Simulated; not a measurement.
# TaAl3, PBE: a self-consistent calculation at fixed positions

Program: an electronic-structure code (development build), plane waves with its own PAW datasets. The cell is strained, with displaced atoms. It was generated, and needn't be a real material.

## Input

Lengths are in Å, energies in eV and positions fractional. Keys for the starting density, mixing and convergence are left out.

```yaml
crystal:
  lattice:
    - [0.013986, 3.60142, 0.054901]
    - [3.831038, 0.013986, -0.044972]
    - [1.972506, 1.746671, -4.21735]
  atoms:
    - { symbol: Ta, position: [0.520922, 0.545352, 0.001732] }
    - { symbol: Al, position: [0.940918, 0.002892, 0.008289] }
    - { symbol: Al, position: [0.673043, 0.221399, 0.518869] }
    - { symbol: Al, position: [0.284037, 0.786783, 0.493207] }
kpoints:
  mp_grid: { grid: [5, 5, 4], shift: [0.0, 0.5, 0.5] }
magnetization:
  spin_polarized: false
scf:
  occupations: { method: fermi_dirac }
  lower_state_search: "off"
hamiltonian:
  pseudopotentials: { kind: paw }
  xc: pbe
basis:
  ecutwfc: 420
```

## Result

- Free energy: -11544.2413 eV per cell, -2886.0603 eV per atom (its zero depends on the PAW datasets)
- Energy extrapolated to zero smearing: -11544.2282 eV per cell
- Valence electrons: 22
- k-points at the start of the run: 50
- Spin: not polarised

Electrons near each atom are the smooth valence density's integral over a sphere (radii in Å: Ta 1.40, Al 1.40). The spheres may overlap, only waves up to 11 Å⁻¹ are summed, and the values aren't ionic charges.

| Atom | Electrons |
|---|---|
| Ta 1 | 11.59 |
| Al 2 | 2.72 |
| Al 3 | 2.65 |
| Al 4 | 2.62 |

Long-wave Fourier components of the smooth valence density, as its integral over the cell times exp(-iG·r), in electrons:

| h k l | d, Å | Re | Im |
|---|---|---|---|
| 0 0 1 | 4.220 | 7.71 | -0.06 |
| 0 1 1 | 3.519 | -6.90 | 2.30 |
| 0 1 0 | 3.457 | -6.16 | 2.21 |
| 1 0 0 | 3.348 | -7.30 | 1.26 |
| 1 0 1 | 3.276 | -6.09 | 1.39 |
| 1 1 1 | 2.634 | 4.85 | -2.27 |
| 1 -1 0 | 2.613 | 5.16 | 0.88 |
| 0 1 2 | 2.293 | -4.11 | 1.32 |
| 1 -1 -1 | 2.260 | 4.30 | 0.72 |
| 1 0 -1 | 2.250 | -4.14 | 0.52 |
| 0 1 -1 | 2.242 | -4.02 | 1.11 |
| 1 1 0 | 2.240 | 3.78 | -1.71 |
| 1 1 2 | 2.229 | 3.68 | -1.76 |
| 1 0 2 | 2.185 | -3.96 | 0.58 |

This state isn't known to be the ground state.
